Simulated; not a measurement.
# Th2Si2O8, PBE with spin-orbit coupling: a self-consistent calculation at fixed positions

Program: an electronic-structure code (development build), plane waves with its own PAW datasets. The cell is strained, with displaced atoms. It was generated, and needn't be a real material.

## Input

Lengths are in Å, energies in eV and positions fractional. Keys for the starting density, mixing and convergence are left out.

```yaml
crystal:
  lattice:
    - [-3.684731, 3.684331, 3.263692]
    - [3.686657, -3.687152, 3.269051]
    - [3.684838, 3.68726, -3.266877]
  atoms:
    - { symbol: Th, position: [0.037384, 0.054726, 0.054477] }
    - { symbol: Th, position: [0.746724, 0.265579, 0.521304] }
    - { symbol: Si, position: [0.492248, 0.486296, 0.950405] }
    - { symbol: Si, position: [0.246066, 0.751973, 0.498613] }
    - { symbol: O, position: [0.534417, 0.376595, 0.172955] }
    - { symbol: O, position: [0.070535, 0.415092, 0.304382] }
    - { symbol: O, position: [0.209353, 0.328539, 0.854182] }
    - { symbol: O, position: [0.14297, 0.76693, 0.712253] }
    - { symbol: O, position: [0.21905, 0.894517, 0.320951] }
    - { symbol: O, position: [0.672778, 0.503643, 0.854864] }
    - { symbol: O, position: [0.569494, 0.884863, 0.677782] }
    - { symbol: O, position: [0.632082, 0.808278, 0.134941] }
kpoints:
  mp_grid: { grid: [4, 4, 4], shift: [0.5, 0.5, 0.5] }
magnetization:
  noncollinear: true
  spin_orbit: true
scf:
  occupations: { method: fermi_dirac }
hamiltonian:
  pseudopotentials: { kind: paw_fr }
  xc: pbe
basis:
  ecutwfc: 420
```

## Result

- Free energy: -32438.2557 eV per cell, -2703.1880 eV per atom (its zero depends on the PAW datasets)
- Energy extrapolated to zero smearing: -32438.2557 eV per cell
- Valence electrons: 80
- k-points at the start of the run: 32
- Spin: spinor wavefunctions, with every site's spin moment under 0.01 μB

Electrons near each atom are the smooth valence density's integral over a sphere (radii in Å: Th 1.40, Si 1.40, O 0.95). The spheres may overlap, only waves up to 11 Å⁻¹ are summed, and the values aren't ionic charges.

| Atom | Electrons |
|---|---|
| Th 1 | 8.46 |
| Th 2 | 8.28 |
| Si 3 | 9.76 |
| Si 4 | 7.25 |
| O 5 | 5.75 |
| O 6 | 5.84 |
| O 7 | 6.03 |
| O 8 | 5.79 |
| O 9 | 5.84 |
| O 10 | 6.04 |
| O 11 | 5.77 |
| O 12 | 5.79 |

Long-wave Fourier components of the smooth valence density, as its integral over the cell times exp(-iG·r), in electrons:

| h k l | d, Å | Re | Im |
|---|---|---|---|
| 0 0 1 | 5.213 | 4.77 | -1.05 |
| 1 -1 0 | 5.212 | 0.62 | -0.13 |
| 0 1 -1 | 4.891 | 1.14 | 0.35 |
| 0 1 0 | 4.891 | -1.75 | -1.26 |
| 1 0 -1 | 4.888 | 0.12 | 2.56 |
| 1 0 0 | 4.887 | -1.19 | -1.62 |
| 1 -1 1 | 3.686 | 23.3 | -1.00 |
| 1 -1 -1 | 3.686 | 23.5 | 2.92 |
| 1 1 -1 | 3.266 | -0.46 | -0.67 |
| 1 -2 1 | 2.944 | -9.47 | -0.13 |
| 1 -2 0 | 2.944 | -3.86 | 9.08 |
| 0 1 -2 | 2.944 | -3.97 | 3.49 |
| 0 1 1 | 2.943 | -6.62 | -3.61 |
| 1 0 -2 | 2.943 | -8.01 | -0.57 |

This state isn't known to be the ground state.
